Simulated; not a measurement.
# Pt4Ir4, a composed functional: a self-consistent calculation at fixed positions

Program: an electronic-structure code (development build), plane waves with its own PAW datasets. The cell is a known structure type with other elements put in, at an estimated volume. It was generated, and needn't be a real material.

## Input

Lengths are in Å, energies in eV and positions fractional. Keys for the starting density, mixing and convergence are left out.

```yaml
crystal:
  lattice:
    - [5.77424941, 0.0, 0.0]
    - [0.0, 5.44621132, 0.0]
    - [0.0, 0.0, 3.50718471]
  atoms:
    - { symbol: Pt, position: [0.195, 0.01, 0.25] }
    - { symbol: Pt, position: [0.805, 0.99, 0.75] }
    - { symbol: Pt, position: [0.695, 0.49, 0.75] }
    - { symbol: Pt, position: [0.305, 0.51, 0.25] }
    - { symbol: Ir, position: [0.59, 0.195, 0.25] }
    - { symbol: Ir, position: [0.41, 0.805, 0.75] }
    - { symbol: Ir, position: [0.09, 0.305, 0.75] }
    - { symbol: Ir, position: [0.91, 0.695, 0.25] }
kpoints:
  mp_grid: { grid: [3, 4, 5], shift: [0.0, 0.5, 0.5] }
magnetization:
  spin_polarized: false
scf:
  occupations: { method: cold, width: 0.0217 }
  lower_state_search: "off"
hamiltonian:
  pseudopotentials: { kind: paw }
  xc: { exchange: { b88: 0.28, rpbe: 0.72 }, correlation: lda }
basis:
  ecutwfc: 420
```

## Result

- Free energy: -98711.3347 eV per cell, -12338.9168 eV per atom (its zero depends on the PAW datasets)
- Energy extrapolated to zero smearing: -98711.3347 eV per cell
- Valence electrons: 140
- k-points at the start of the run: 12
- Spin: not polarised

Electrons near each atom are the smooth valence density's integral over a sphere (radii in Å: Pt 1.40, Ir 1.40). The spheres may overlap, only waves up to 11 Å⁻¹ are summed, and the values aren't ionic charges.

| Atom | Electrons |
|---|---|
| Pt 1 | 17.91 |
| Pt 2 | 17.91 |
| Pt 3 | 17.91 |
| Pt 4 | 17.91 |
| Ir 5 | 16.71 |
| Ir 6 | 16.71 |
| Ir 7 | 16.71 |
| Ir 8 | 16.71 |

Long-wave Fourier components of the smooth valence density, as its integral over the cell times exp(-iG·r), in electrons:

| h k l | d, Å | Re | Im |
|---|---|---|---|
| 1 1 0 | 3.962 | 3.85 | 0.00 |
| 1 -1 0 | 3.962 | 3.85 | 0.00 |
| 1 0 1 | 2.998 | -19.5 | 0.00 |
| 1 0 -1 | 2.998 | 19.5 | 0.00 |
| 2 0 0 | 2.887 | -15.9 | 0.00 |
| 0 2 0 | 2.723 | 11.3 | 0.00 |
| 1 1 1 | 2.626 | 26.7 | 0.00 |
| 1 1 -1 | 2.626 | -26.7 | 0.00 |
| 1 -1 1 | 2.626 | -26.7 | 0.00 |
| 1 -1 -1 | 2.626 | 26.7 | 0.00 |
| 2 1 0 | 2.551 | -30.0 | 0.00 |
| 2 -1 0 | 2.551 | 30.0 | 0.00 |
| 1 2 0 | 2.463 | 6.77 | 0.00 |
| 1 -2 0 | 2.463 | -6.77 | 0.00 |

This state isn't known to be the ground state.
